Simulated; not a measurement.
# B2HgS4, r2SCAN: a self-consistent calculation at fixed positions

Program: an electronic-structure code (development build), plane waves with its own PAW datasets. The cell is a known structure type with other elements put in, at an estimated volume. It was generated, and needn't be a real material.

## Input

Lengths are in Å, energies in eV and positions fractional. Keys for the starting density, mixing and convergence are left out.

```yaml
crystal:
  lattice:
    - [0.0, 5.295652, 0.0]
    - [5.295652, 0.0, 0.0]
    - [2.647826, 2.647826, -4.783752]
  atoms:
    - { symbol: B, position: [0.5, 0.5, 0.0] }
    - { symbol: B, position: [0.75, 0.25, 0.5] }
    - { symbol: Hg, position: [0.0, 0.0, 0.0] }
    - { symbol: S, position: [0.4, 0.41, 0.72] }
    - { symbol: S, position: [0.59, 0.12, 0.28] }
    - { symbol: S, position: [0.88, 0.87, 0.72] }
    - { symbol: S, position: [0.13, 0.6, 0.28] }
kpoints:
  mp_grid: { grid: [4, 4, 4], shift: [0.0, 0.0, 0.0] }
magnetization:
  spin_polarized: false
scf:
  occupations: { method: tetrahedron }
  lower_state_search: "off"
hamiltonian:
  pseudopotentials: { kind: paw }
  xc: r2scan
basis:
  ecutwfc: 500
```

## Result

- Free energy: -17763.5735 eV per cell, -2537.6534 eV per atom (its zero depends on the PAW datasets)
- Valence electrons: 50
- k-points at the start of the run: 14
- Spin: not polarised

Electrons near each atom are the smooth valence density's integral over a sphere (radii in Å: B 1.15, Hg 1.40, S 1.32). The spheres may overlap, only waves up to 11 Å⁻¹ are summed, and the values aren't ionic charges.

| Atom | Electrons |
|---|---|
| B 1 | 2.30 |
| B 2 | 2.36 |
| Hg 3 | 18.88 |
| S 4 | 5.31 |
| S 5 | 5.31 |
| S 6 | 5.31 |
| S 7 | 5.31 |

Long-wave Fourier components of the smooth valence density, as its integral over the cell times exp(-iG·r), in electrons:

| h k l | d, Å | Re | Im |
|---|---|---|---|
| 0 0 1 | 4.784 | 13.0 | 0.00 |
| 0 1 0 | 4.633 | 13.1 | -1.53 |
| 0 1 1 | 4.633 | 13.1 | 1.53 |
| 1 0 0 | 4.633 | 13.1 | 1.53 |
| 1 0 1 | 4.633 | 13.1 | -1.53 |
| 1 1 1 | 3.745 | 14.6 | 0.00 |
| 1 -1 0 | 3.745 | 14.6 | 0.00 |
| 1 1 0 | 2.949 | 14.7 | 9.74 |
| 1 1 2 | 2.949 | 14.7 | -9.74 |
| 1 -1 1 | 2.949 | 14.7 | 9.74 |
| 1 -1 -1 | 2.949 | 14.7 | -9.74 |
| 0 1 2 | 2.732 | 11.3 | -0.95 |
| 0 1 -1 | 2.732 | 11.3 | 0.95 |
| 1 0 2 | 2.732 | 11.3 | 0.95 |

This state isn't known to be the ground state.
